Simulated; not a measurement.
# Y2Si2Al2Hg3Au3Tl3, revPBE: a self-consistent calculation at fixed positions

Program: an electronic-structure code (development build), plane waves with its own PAW datasets. The cell is a stack of two films. It was generated, and needn't be a real material.

## Input

Lengths are in Å, energies in eV and positions fractional. Keys for the starting density, mixing and convergence are left out.

```yaml
crystal:
  lattice:
    - [3.947964, -0.008766, 0.015381]
    - [-0.021532, 9.659029, -0.091508]
    - [0.036733, -0.088956, 9.702458]
  atoms:
    - { symbol: "Y", position: [0.185478, 0.613352, 0.183376] }
    - { symbol: "Y", position: [0.684778, 0.114907, 0.180473] }
    - { symbol: Si, position: [0.194082, 0.891811, 0.120957] }
    - { symbol: Si, position: [0.193416, 0.336977, 0.24932] }
    - { symbol: Al, position: [0.684999, 0.393665, 0.128208] }
    - { symbol: Al, position: [0.689104, 0.826893, 0.245329] }
    - { symbol: Hg, position: [0.68002, 0.671441, 0.674762] }
    - { symbol: Hg, position: [0.678106, 0.295466, 0.909474] }
    - { symbol: Hg, position: [0.677247, 0.29942, 0.443705] }
    - { symbol: Au, position: [0.166333, 0.58641, 0.490248] }
    - { symbol: Au, position: [0.165419, 0.586191, 0.865225] }
    - { symbol: Tl, position: [0.173308, 0.332542, 0.673246] }
    - { symbol: Tl, position: [0.183506, 0.970004, 0.540107] }
    - { symbol: Tl, position: [0.18168, 0.964542, 0.808224] }
    - { symbol: Au, position: [0.67423, 0.089566, 0.67618] }
kpoints:
  mp_grid: { grid: [5, 2, 2], shift: [0.5, 0.0, 0.5] }
magnetization:
  spin_polarized: false
scf:
  occupations: { method: fermi_dirac, width: 0.0131 }
  lower_state_search: "off"
hamiltonian:
  pseudopotentials: { kind: paw }
  xc: revpbe
basis:
  ecutwfc: 420
```

## Result

- Free energy: -125372.3874 eV per cell, -8358.1592 eV per atom (its zero depends on the PAW datasets)
- Energy extrapolated to zero smearing: -125372.3853 eV per cell
- Valence electrons: 192
- k-points at the start of the run: 10
- Spin: not polarised

Electrons near each atom are the smooth valence density's integral over a sphere (radii in Å: Y 1.40, Si 1.40, Al 1.40, Hg 1.40, Au 1.40, Tl 1.40). The spheres may overlap, only waves up to 11 Å⁻¹ are summed, and the values aren't ionic charges.

| Atom | Electrons |
|---|---|
| Y 1 | 9.01 |
| Y 2 | 8.93 |
| Si 3 | 3.38 |
| Si 4 | 3.52 |
| Al 5 | 2.63 |
| Al 6 | 2.21 |
| Hg 7 | 18.58 |
| Hg 8 | 18.70 |
| Hg 9 | 18.63 |
| Au 10 | 17.75 |
| Au 11 | 17.73 |
| Tl 12 | 11.32 |
| Tl 13 | 11.44 |
| Tl 14 | 11.43 |
| Au 15 | 18.08 |

Long-wave Fourier components of the smooth valence density, as its integral over the cell times exp(-iG·r), in electrons:

| h k l | d, Å | Re | Im |
|---|---|---|---|
| 0 0 1 | 9.701 | -24.8 | 45.4 |
| 0 1 0 | 9.658 | -18.2 | -16.2 |
| 0 1 -1 | 6.909 | 2.93 | -3.59 |
| 0 1 1 | 6.781 | -3.55 | 1.98 |
| 0 0 2 | 4.851 | -4.78 | -5.36 |
| 0 2 0 | 4.829 | -0.90 | -28.5 |
| 0 1 -2 | 4.367 | -28.1 | 11.8 |
| 0 2 -1 | 4.355 | -14.3 | 0.59 |
| 0 1 2 | 4.303 | -2.26 | -29.7 |
| 0 2 1 | 4.291 | 9.76 | 11.4 |
| 1 0 0 | 3.948 | -0.04 | 3.30 |
| 1 0 1 | 3.666 | -2.44 | -1.35 |
| 1 -1 0 | 3.660 | -44.8 | -4.69 |
| 1 1 0 | 3.649 | 26.4 | 31.7 |

This state isn't known to be the ground state.
